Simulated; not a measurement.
# UAu2Si2, revPBE: a self-consistent calculation at fixed positions

Program: an electronic-structure code (development build), plane waves with its own PAW datasets. The cell matches entry 1510463 of the Crystallography Open Database, at 1.011 times its volume per atom.

## Input

Lengths are in Å, energies in eV and positions fractional. Keys for the starting density, mixing and convergence are left out.

```yaml
crystal:
  lattice:
    - [0.0, 4.243954, 0.0]
    - [4.243954, 0.0, 0.0]
    - [2.121977, 2.121977, -5.143122]
  atoms:
    - { symbol: U, position: [0.0, 0.0, 0.0] }
    - { symbol: Au, position: [0.75, 0.25, 0.5] }
    - { symbol: Au, position: [0.25, 0.75, 0.5] }
    - { symbol: Si, position: [0.375, 0.375, 0.25] }
    - { symbol: Si, position: [0.625, 0.625, 0.75] }
kpoints:
  mp_grid: { grid: [5, 5, 4], shift: [0.5, 0.5, 0.5] }
magnetization:
  spin_polarized: false
scf:
  occupations: { method: cold, width: 0.2325 }
  lower_state_search: "off"
hamiltonian:
  pseudopotentials: { kind: paw }
  xc: revpbe
basis:
  ecutwfc: 420
```

## Result

- Free energy: -41699.2698 eV per cell, -8339.8540 eV per atom (its zero depends on the PAW datasets)
- Energy extrapolated to zero smearing: -41699.2191 eV per cell
- Valence electrons: 60
- k-points at the start of the run: 30
- Spin: not polarised

Electrons near each atom are the smooth valence density's integral over a sphere (radii in Å: U 1.40, Au 1.40, Si 1.40). The spheres may overlap, only waves up to 11 Å⁻¹ are summed, and the values aren't ionic charges.

| Atom | Electrons |
|---|---|
| U 1 | 10.78 |
| Au 2 | 18.17 |
| Au 3 | 18.17 |
| Si 4 | 3.65 |
| Si 5 | 3.65 |

Long-wave Fourier components of the smooth valence density, as the integral over the cell of the density times exp(-iG·r), in electrons:

| h k l | d, Å | Re | Im |
|---|---|---|---|
| 0 0 1 | 5.143 | -21.9 | 0.00 |
| 0 1 0 | 3.923 | 5.10 | 0.00 |
| 0 1 1 | 3.923 | 5.10 | 0.00 |
| 1 0 0 | 3.923 | 5.10 | 0.00 |
| 1 0 1 | 3.923 | 5.10 | 0.00 |
| 1 1 1 | 3.001 | -15.9 | 0.00 |
| 1 -1 0 | 3.001 | -15.9 | 0.00 |
| 0 1 2 | 2.667 | 5.37 | 0.00 |
| 0 1 -1 | 2.667 | 5.37 | 0.00 |
| 1 0 2 | 2.667 | 5.37 | 0.00 |
| 1 0 -1 | 2.667 | 5.37 | 0.00 |
| 1 1 0 | 2.592 | 24.3 | 0.00 |
| 1 1 2 | 2.592 | 24.3 | 0.00 |
| 1 -1 1 | 2.592 | 24.3 | 0.00 |

This state isn't known to be the ground state.
